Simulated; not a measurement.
# Ti2P2, PBEsol +U: a self-consistent calculation at fixed positions

Program: an electronic-structure code (development build), plane waves with its own PAW datasets. The cell is a known structure type with other elements put in, at an estimated volume. It was generated, and needn't be a real material.

## Input

Lengths are in Å, energies in eV and positions fractional. Keys for the starting density, mixing and convergence are left out.

```yaml
crystal:
  lattice:
    - [2.55374538, 2.55374538, 0.0]
    - [-2.55374538, 2.55374538, 0.0]
    - [0.0, 0.0, 5.10749077]
  atoms:
    - { symbol: Ti, position: [0.0, 0.0, 0.0], spin: 1.0 }
    - { symbol: Ti, position: [0.5, 0.5, 0.5], spin: 1.0 }
    - { symbol: P, position: [0.0, 0.0, 0.5] }
    - { symbol: P, position: [0.5, 0.5, 0.0] }
kpoints:
  mp_grid: { grid: [5, 5, 4], shift: [0.0, 0.0, 0.0] }
magnetization:
  spin_polarized: true
scf:
  occupations: { method: fermi_dirac }
hamiltonian:
  pseudopotentials: { kind: paw }
  xc: pbesol
  hubbard:
    projectors: all-electron-ortho-atomic
    sites: [{ species: Ti, l: d, u_eff: 3.15 }]
basis:
  ecutwfc: 420
```

## Result

- Free energy: -6426.1509 eV per cell, -1606.5377 eV per atom (its zero depends on the PAW datasets)
- Energy extrapolated to zero smearing: -6426.1340 eV per cell
- Valence electrons: 34
- k-points at the start of the run: 51 (the crystal's symmetry wasn't imposed)
- Spin: collinear
- Total spin moment of the cell: about 1.9 μB

Electrons near each atom are the smooth valence density's integral over a sphere (radii in Å: Ti 1.40, P 1.39). The spheres may overlap, only waves up to 11 Å⁻¹ are summed, and the values aren't ionic charges. The spin moments are the program's own, from other spheres that don't overlap.

| Atom | Electrons | Spin moment, μB |
|---|---|---|
| Ti 1 | 10.90 | 0.80 |
| Ti 2 | 10.90 | 0.80 |
| P 3 | 4.79 | -0.05 |
| P 4 | 4.79 | -0.05 |

Long-wave Fourier components of the smooth valence density, as the integral over the cell of the density times exp(-iG·r), in electrons:

| h k l | d, Å | Re | Im |
|---|---|---|---|
| 0 1 1 | 2.949 | 10.8 | 0.00 |
| 0 1 -1 | 2.949 | 10.7 | 0.00 |
| 1 0 1 | 2.949 | 10.8 | 0.00 |
| 1 0 -1 | 2.949 | 10.8 | 0.00 |
| 0 0 2 | 2.554 | 14.9 | 0.00 |
| 1 1 0 | 2.554 | 14.9 | 0.00 |
| 1 -1 0 | 2.554 | 14.9 | 0.00 |
| 1 1 1 | 2.284 | -0.17 | 0.00 |
| 1 -1 -1 | 2.284 | 0.17 | 0.00 |
| 1 0 2 | 2.085 | -0.09 | 0.00 |
| 1 0 -2 | 2.085 | 0.09 | 0.00 |
| 1 1 2 | 1.806 | 8.62 | 0.00 |
| 1 1 -2 | 1.806 | 8.37 | 0.00 |
| 1 -1 2 | 1.806 | 8.37 | 0.00 |

This state isn't known to be the ground state.
